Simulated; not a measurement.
# Cu2H2, r2SCAN: a self-consistent calculation at fixed positions

Program: an electronic-structure code (development build), plane waves with its own PAW datasets. The cell matches entry 9008866 of the Crystallography Open Database, at 1.035 times its volume per atom.

## Input

Lengths are in Å, energies in eV and positions fractional. Keys for the starting density, mixing and convergence are left out.

```yaml
crystal:
  lattice:
    - [2.92634504, 0.0, 0.0]
    - [-1.46317252, 2.53428764, 0.0]
    - [0.0, 0.0, 4.66718149]
  atoms:
    - { symbol: Cu, position: [0.33333, 0.66667, 0.0] }
    - { symbol: Cu, position: [0.66666, 0.33333, 0.5] }
    - { symbol: H, position: [0.33333, 0.66667, 0.385] }
    - { symbol: H, position: [0.66666, 0.33333, 0.885] }
kpoints:
  mp_grid: { grid: [7, 7, 4], shift: [0.0, 0.0, 0.0] }
magnetization:
  spin_polarized: false
scf:
  occupations: { method: fermi_dirac }
  lower_state_search: "off"
hamiltonian:
  pseudopotentials: { kind: paw }
  xc: r2scan
basis:
  ecutwfc: 500
```

## Result

- Free energy: -13293.7969 eV per cell, -3323.4492 eV per atom (its zero depends on the PAW datasets)
- Energy extrapolated to zero smearing: -13293.7965 eV per cell
- Valence electrons: 40
- k-points at the start of the run: 24
- Spin: not polarised

Electrons near each atom are the smooth valence density's integral over a sphere (radii in Å: Cu 1.40, H 0.66). The spheres may overlap, only waves up to 11 Å⁻¹ are summed, and the values aren't ionic charges.

| Atom | Electrons |
|---|---|
| Cu 1 | 18.55 |
| Cu 2 | 18.55 |
| H 3 | 0.73 |
| H 4 | 0.73 |

Long-wave Fourier components of the smooth valence density, as its integral over the cell times exp(-iG·r), in electrons:

| h k l | d, Å | Re | Im |
|---|---|---|---|
| 1 0 0 | 2.534 | -14.0 | 0.00 |
| 1 -1 0 | 2.534 | -14.0 | 0.00 |
| 0 1 0 | 2.534 | -14.0 | 0.00 |
| 0 0 2 | 2.334 | 25.6 | 1.08 |
| 1 0 1 | 2.227 | -0.59 | -20.7 |
| 1 0 -1 | 2.227 | 0.59 | -20.7 |
| 0 1 1 | 2.227 | 0.59 | 20.7 |
| 0 1 -1 | 2.227 | -0.59 | 20.7 |
| 1 -1 1 | 2.227 | 0.59 | 20.7 |
| 1 -1 -1 | 2.227 | -0.59 | 20.7 |
| 1 0 2 | 1.717 | -10.1 | -0.33 |
| 1 0 -2 | 1.717 | -10.1 | 0.33 |
| 0 1 2 | 1.717 | -10.1 | -0.33 |
| 0 1 -2 | 1.717 | -10.1 | 0.33 |

This state isn't known to be the ground state.
